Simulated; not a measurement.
# Br6Zn2, PBE: a self-consistent calculation at fixed positions

Program: an electronic-structure code (development build), plane waves with its own PAW datasets. The cell is a known structure type with other elements put in, then strained and with its atoms displaced. It was generated, and needn't be a real material.

## Input

Lengths are in Å, energies in eV and positions fractional. Keys for the starting density, mixing and convergence are left out.

```yaml
crystal:
  lattice:
    - [3.276726, 5.618009, 0.025196]
    - [-3.187984, 5.566774, -0.051758]
    - [0.069444, -0.013839, 5.93166]
  atoms:
    - { symbol: Br, position: [0.305987, 0.705369, 0.225049] }
    - { symbol: Br, position: [0.327723, 0.968088, 0.759741] }
    - { symbol: Br, position: [0.008451, 0.314264, 0.24] }
    - { symbol: Br, position: [0.697909, 0.303588, 0.768443] }
    - { symbol: Br, position: [0.657348, 0.034975, 0.282128] }
    - { symbol: Br, position: [0.015064, 0.672249, 0.774721] }
    - { symbol: Zn, position: [0.996221, 0.000113, 0.020798] }
    - { symbol: Zn, position: [0.999166, 0.983643, 0.535536] }
kpoints:
  mp_grid: { grid: [3, 3, 3], shift: [0.5, 0.5, 0.0] }
magnetization:
  spin_polarized: false
scf:
  occupations: { method: fermi_dirac }
  lower_state_search: "off"
hamiltonian:
  pseudopotentials: { kind: paw }
  xc: pbe
basis:
  ecutwfc: 420
```

## Result

- Free energy: -23339.6198 eV per cell, -2917.4525 eV per atom (its zero depends on the PAW datasets)
- Energy extrapolated to zero smearing: -23339.4281 eV per cell
- Valence electrons: 66
- k-points at the start of the run: 14
- Spin: not polarised

Electrons near each atom are the smooth valence density's integral over a sphere (radii in Å: Br 1.40, Zn 1.40). The spheres may overlap, only waves up to 11 Å⁻¹ are summed, and the values aren't ionic charges.

| Atom | Electrons |
|---|---|
| Br 1 | 6.06 |
| Br 2 | 6.03 |
| Br 3 | 5.99 |
| Br 4 | 6.07 |
| Br 5 | 6.01 |
| Br 6 | 6.07 |
| Zn 7 | 11.54 |
| Zn 8 | 11.35 |

Long-wave Fourier components of the smooth valence density, as its integral over the cell times exp(-iG·r), in electrons:

| h k l | d, Å | Re | Im |
|---|---|---|---|
| 0 0 1 | 5.930 | 2.12 | 1.06 |
| 1 0 0 | 5.635 | 22.7 | -0.69 |
| 1 1 0 | 5.592 | 23.8 | 0.95 |
| 0 1 0 | 5.557 | 23.6 | 0.85 |
| 1 0 1 | 4.122 | 0.56 | 0.19 |
| 0 1 -1 | 4.102 | 0.45 | -0.64 |
| 1 1 -1 | 4.079 | 1.43 | -2.97 |
| 1 1 1 | 4.058 | 1.03 | -0.07 |
| 1 0 -1 | 4.048 | 1.56 | -2.23 |
| 0 1 1 | 4.010 | -2.68 | 0.19 |
| 2 1 0 | 3.252 | 8.36 | 1.39 |
| 1 -1 0 | 3.231 | 5.07 | -0.64 |
| 1 2 0 | 3.207 | 10.6 | 2.05 |
| 0 0 2 | 2.965 | -0.55 | -4.07 |

This state isn't known to be the ground state.
